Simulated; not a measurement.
# O6PtNa2H6, PBE: a self-consistent calculation at fixed positions

Program: an electronic-structure code (development build), plane waves with its own PAW datasets. The cell is a slab in vacuum. It was generated, and needn't be a real material.

## Input

Lengths are in Å, energies in eV and positions fractional. Keys for the starting density, mixing and convergence are left out.

```yaml
crystal:
  lattice:
    - [5.850958, 0.0, 0.0]
    - [-2.926076, 5.064533, 0.0]
    - [0.0, 0.0, 21.18953769]
  atoms:
    - { symbol: O, position: [0.273978, 0.293375, 0.47353856] }
    - { symbol: O, position: [0.710679, 0.979943, 0.47439003] }
    - { symbol: O, position: [0.023547, 0.726745, 0.47582532] }
    - { symbol: O, position: [0.722208, 0.704785, 0.58424149] }
    - { symbol: O, position: [0.294156, 0.019804, 0.58401222] }
    - { symbol: O, position: [0.97283, 0.265612, 0.58459307] }
    - { symbol: Pt, position: [0.999724, 0.002406, 0.41648767] }
    - { symbol: Na, position: [0.672805, 0.340459, 0.41540693] }
    - { symbol: Na, position: [0.334202, 0.669193, 0.41624186] }
    - { symbol: H, position: [0.197206, 0.348717, 0.5071906] }
    - { symbol: H, position: [0.655057, 0.855662, 0.50730819] }
    - { symbol: H, position: [0.150596, 0.80258, 0.5069046] }
    - { symbol: H, position: [0.810578, 0.659183, 0.55021068] }
    - { symbol: H, position: [0.348471, 0.151208, 0.55014805] }
    - { symbol: H, position: [0.845225, 0.197561, 0.55014391] }
kpoints:
  mp_grid: { grid: [4, 4, 1], shift: [0.0, 0.0, 0.0] }
magnetization:
  spin_polarized: false
scf:
  occupations: { method: fermi_dirac }
hamiltonian:
  pseudopotentials: { kind: paw }
  xc: pbe
basis:
  ecutwfc: 420
efield:
  axis: 3
  dipole_correction: true
```

## Result

- Free energy: -18983.5281 eV per cell, -1265.5685 eV per atom (its zero depends on the PAW datasets)
- Energy extrapolated to zero smearing: -18983.2588 eV per cell
- Valence electrons: 78
- k-points at the start of the run: 10
- Spin: not polarised

Electrons near each atom are the smooth valence density's integral over a sphere (radii in Å: O 0.95, Pt 1.40, Na 1.40, H 0.66). The spheres may overlap, only waves up to 11 Å⁻¹ are summed, and the values aren't ionic charges.

| Atom | Electrons |
|---|---|
| O 1 | 5.78 |
| O 2 | 5.82 |
| O 3 | 5.83 |
| O 4 | 5.48 |
| O 5 | 5.50 |
| O 6 | 5.50 |
| Pt 7 | 16.90 |
| Na 8 | 8.18 |
| Na 9 | 8.32 |
| H 10 | 1.01 |
| H 11 | 1.12 |
| H 12 | 1.17 |
| H 13 | 0.99 |
| H 14 | 1.04 |
| H 15 | 1.05 |

Long-wave Fourier components of the smooth valence density, as its integral over the cell times exp(-iG·r), in electrons:

| h k l | d, Å | Re | Im |
|---|---|---|---|
| 0 0 1 | 21.189 | -69.6 | -10.4 |
| 0 0 2 | 10.595 | 47.3 | 18.0 |
| 0 0 3 | 7.063 | -18.5 | -21.1 |
| 0 0 4 | 5.297 | -8.13 | 19.9 |
| 1 -1 0 | 5.067 | 13.8 | 0.36 |
| 1 0 0 | 5.066 | 14.1 | 0.29 |
| 0 1 0 | 5.064 | 14.0 | 0.03 |
| 1 -1 1 | 4.928 | -11.4 | -2.85 |
| 1 -1 -1 | 4.928 | -13.0 | 1.97 |
| 1 0 1 | 4.927 | -13.2 | -2.64 |
| 1 0 -1 | 4.927 | -11.7 | 2.47 |
| 0 1 1 | 4.926 | -11.7 | -2.37 |
| 0 1 -1 | 4.926 | -13.0 | 1.96 |
| 1 -1 2 | 4.571 | 6.62 | 4.67 |

This state isn't known to be the ground state.
